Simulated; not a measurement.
# Rh2Si4W4, r2SCAN with spin-orbit coupling: a self-consistent calculation at fixed positions

Program: an electronic-structure code (development build), plane waves with its own PAW datasets. The cell is a known structure type with other elements put in, at an estimated volume. It was generated, and needn't be a real material.

## Input

Lengths are in Å, energies in eV and positions fractional. Keys for the starting density, mixing and convergence are left out.

```yaml
crystal:
  lattice:
    - [6.454584, 0.0, 0.0]
    - [0.0, 6.454584, 0.0]
    - [0.0, 0.0, 3.525145]
  atoms:
    - { symbol: Rh, position: [0.0, 0.0, 0.0] }
    - { symbol: Rh, position: [0.5, 0.5, 0.0] }
    - { symbol: Si, position: [0.39, 0.89, 0.0] }
    - { symbol: Si, position: [0.11, 0.39, 0.0] }
    - { symbol: Si, position: [0.61, 0.11, 0.0] }
    - { symbol: Si, position: [0.89, 0.61, 0.0] }
    - { symbol: W, position: [0.18, 0.68, 0.5] }
    - { symbol: W, position: [0.32, 0.18, 0.5] }
    - { symbol: W, position: [0.82, 0.32, 0.5] }
    - { symbol: W, position: [0.68, 0.82, 0.5] }
kpoints:
  mp_grid: { grid: [3, 3, 5], shift: [0.5, 0.5, 0.5] }
magnetization:
  noncollinear: true
  spin_orbit: true
scf:
  occupations: { method: methfessel_paxton, width: 0.0498 }
hamiltonian:
  pseudopotentials: { kind: paw_fr }
  xc: r2scan
basis:
  ecutwfc: 500
```

## Result

- Free energy: -56863.3224 eV per cell, -5686.3322 eV per atom (its zero depends on the PAW datasets)
- Energy extrapolated to zero smearing: -56863.3221 eV per cell
- Valence electrons: 106
- k-points at the start of the run: 9
- Spin: spinor wavefunctions, with every site's spin moment under 0.01 μB

Electrons near each atom are the smooth valence density's integral over a sphere (radii in Å: Rh 1.40, Si 1.40, W 1.40). The spheres may overlap, only waves up to 11 Å⁻¹ are summed, and the values aren't ionic charges.

| Atom | Electrons |
|---|---|
| Rh 1 | 16.37 |
| Rh 2 | 16.37 |
| Si 3 | 4.29 |
| Si 4 | 4.29 |
| Si 5 | 4.29 |
| Si 6 | 4.29 |
| W 7 | 12.42 |
| W 8 | 12.42 |
| W 9 | 12.42 |
| W 10 | 12.42 |

Long-wave Fourier components of the smooth valence density, as its integral over the cell times exp(-iG·r), in electrons:

| h k l | d, Å | Re | Im |
|---|---|---|---|
| 1 1 0 | 4.564 | 14.6 | 0.00 |
| 1 -1 0 | 4.564 | 14.6 | 0.00 |
| 0 0 1 | 3.525 | -4.04 | 0.00 |
| 0 2 0 | 3.227 | 3.74 | 0.00 |
| 2 0 0 | 3.227 | 3.74 | 0.00 |
| 1 2 0 | 2.887 | -17.1 | 0.00 |
| 1 -2 0 | 2.887 | 17.1 | 0.00 |
| 2 1 0 | 2.887 | 17.1 | 0.00 |
| 2 -1 0 | 2.887 | -17.1 | 0.00 |
| 1 1 1 | 2.790 | 22.8 | 0.00 |
| 1 1 -1 | 2.790 | 22.8 | 0.00 |
| 1 -1 1 | 2.790 | 22.8 | 0.00 |
| 1 -1 -1 | 2.790 | 22.8 | 0.00 |
| 0 2 1 | 2.380 | 30.9 | 0.00 |

This state isn't known to be the ground state.
